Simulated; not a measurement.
# SiB, PBE: a self-consistent calculation at fixed positions

Program: an electronic-structure code (development build), plane waves with its own PAW datasets. The system is an isolated atom, molecule or cluster in a periodic box.

## Input

Lengths are in Å, energies in eV and positions fractional. Keys for the starting density, mixing and convergence are left out.

```yaml
crystal:
  lattice:
    - [9.236283, 0.0, 0.0]
    - [0.0, 9.236283, 0.0]
    - [0.0, 0.0, 9.236283]
  atoms:
    - { symbol: Si, position: [0.5, 0.5, 0.414435588], spin: 0.5 }
    - { symbol: B, position: [0.5, 0.5, 0.585564412], spin: 0.5 }
kpoints:
  mp_grid: { grid: [1, 1, 1], shift: [0.0, 0.0, 0.0] }
magnetization:
  spin_polarized: true
scf:
  occupations: { method: fermi_dirac, width: 0.0123 }
hamiltonian:
  pseudopotentials: { kind: paw }
  xc: pbe
basis:
  ecutwfc: 420
```

## Result

- Free energy: -783.0246 eV per cell, -391.5123 eV per atom (its zero depends on the PAW datasets)
- Energy extrapolated to zero smearing: -783.0246 eV per cell
- Valence electrons: 7
- k-points at the start of the run: 1
- Spin: collinear
- Total spin moment of the cell: about 3.0 μB

Electrons near each atom are the smooth valence density's integral over a sphere (radii in Å: Si 1.40, B 1.15). The spheres may overlap, only waves up to 11 Å⁻¹ are summed, and the values aren't ionic charges. The spin moments are the program's own, from other spheres that don't overlap.

| Atom | Electrons | Spin moment, μB |
|---|---|---|
| Si 1 | 3.48 | 0.12 |
| B 2 | 2.71 | 0.49 |

Long-wave Fourier components of the smooth valence density, as its integral over the cell times exp(-iG·r), in electrons:

| h k l | d, Å | Re | Im |
|---|---|---|---|
| 0 0 1 | 9.236 | -5.22 | -0.32 |
| 0 1 0 | 9.236 | -6.23 | 0.00 |
| 1 0 0 | 9.236 | -6.23 | 0.00 |
| 0 1 1 | 6.531 | 4.67 | 0.23 |
| 0 1 -1 | 6.531 | 4.67 | -0.23 |
| 1 0 1 | 6.531 | 4.67 | 0.23 |
| 1 0 -1 | 6.531 | 4.67 | -0.23 |
| 1 1 0 | 6.531 | 5.56 | 0.00 |
| 1 -1 0 | 6.531 | 5.56 | 0.00 |
| 1 1 1 | 5.333 | -4.19 | -0.16 |
| 1 1 -1 | 5.333 | -4.19 | 0.16 |
| 1 -1 1 | 5.333 | -4.19 | -0.16 |
| 1 -1 -1 | 5.333 | -4.19 | 0.16 |
| 0 0 2 | 4.618 | 1.98 | 0.03 |

This state isn't known to be the ground state.
